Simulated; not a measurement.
# CH4, a composed functional: a self-consistent calculation at fixed positions

Program: an electronic-structure code (development build), plane waves with its own PAW datasets. The system is an isolated atom, molecule or cluster in a periodic box.

## Input

Lengths are in Å, energies in eV and positions fractional. Keys for the starting density, mixing and convergence are left out.

```yaml
crystal:
  lattice:
    - [11.876667, 0.0, 0.0]
    - [0.0, 11.830038, 0.0]
    - [0.0, 0.0, 11.672599]
  atoms:
    - { symbol: C, position: [0.493901425, 0.512912503, 0.508078242] }
    - { symbol: H, position: [0.46596115, 0.430817835, 0.476264625] }
    - { symbol: H, position: [0.429126402, 0.545052786, 0.563371321] }
    - { symbol: H, position: [0.570873598, 0.503034186, 0.550342194] }
    - { symbol: H, position: [0.504853782, 0.569182165, 0.436628679] }
kpoints:
  mp_grid: { grid: [1, 1, 1], shift: [0.0, 0.0, 0.0] }
magnetization:
  spin_polarized: false
scf:
  occupations: { method: fermi_dirac }
  lower_state_search: "off"
hamiltonian:
  pseudopotentials: { kind: paw }
  xc: { exchange: r2scan, correlation: pbe }
basis:
  ecutwfc: 500
```

## Result

- Free energy: -317.2083 eV per cell, -63.4417 eV per atom (its zero depends on the PAW datasets)
- Energy extrapolated to zero smearing: -317.2083 eV per cell
- Valence electrons: 8
- k-points at the start of the run: 1
- Spin: not polarised

Electrons near each atom are the smooth valence density's integral over a sphere (radii in Å: C 1.06, H 0.66). The spheres may overlap, only waves up to 11 Å⁻¹ are summed, and the values aren't ionic charges.

| Atom | Electrons |
|---|---|
| C 1 | 4.70 |
| H 2 | 0.88 |
| H 3 | 0.90 |
| H 4 | 0.94 |
| H 5 | 0.90 |

Long-wave Fourier components of the smooth valence density, as its integral over the cell times exp(-iG·r), in electrons:

| h k l | d, Å | Re | Im |
|---|---|---|---|
| 1 0 0 | 11.877 | -7.56 | -0.33 |
| 0 1 0 | 11.830 | -7.53 | 0.60 |
| 0 0 1 | 11.673 | -7.54 | 0.35 |
| 1 1 0 | 8.382 | 7.14 | -0.28 |
| 1 -1 0 | 8.382 | 7.09 | 0.85 |
| 1 0 1 | 8.325 | 7.15 | 0.01 |
| 1 0 -1 | 8.325 | 7.11 | 0.59 |
| 0 1 1 | 8.309 | 7.08 | -0.91 |
| 0 1 -1 | 8.309 | 7.14 | -0.17 |
| 1 1 1 | 6.808 | -6.73 | 0.60 |
| 1 1 -1 | 6.808 | -6.74 | -0.12 |
| 1 -1 1 | 6.808 | -6.74 | -0.52 |
| 1 -1 -1 | 6.808 | -6.67 | -1.04 |
| 2 0 0 | 5.938 | 6.37 | 0.58 |

This state isn't known to be the ground state.
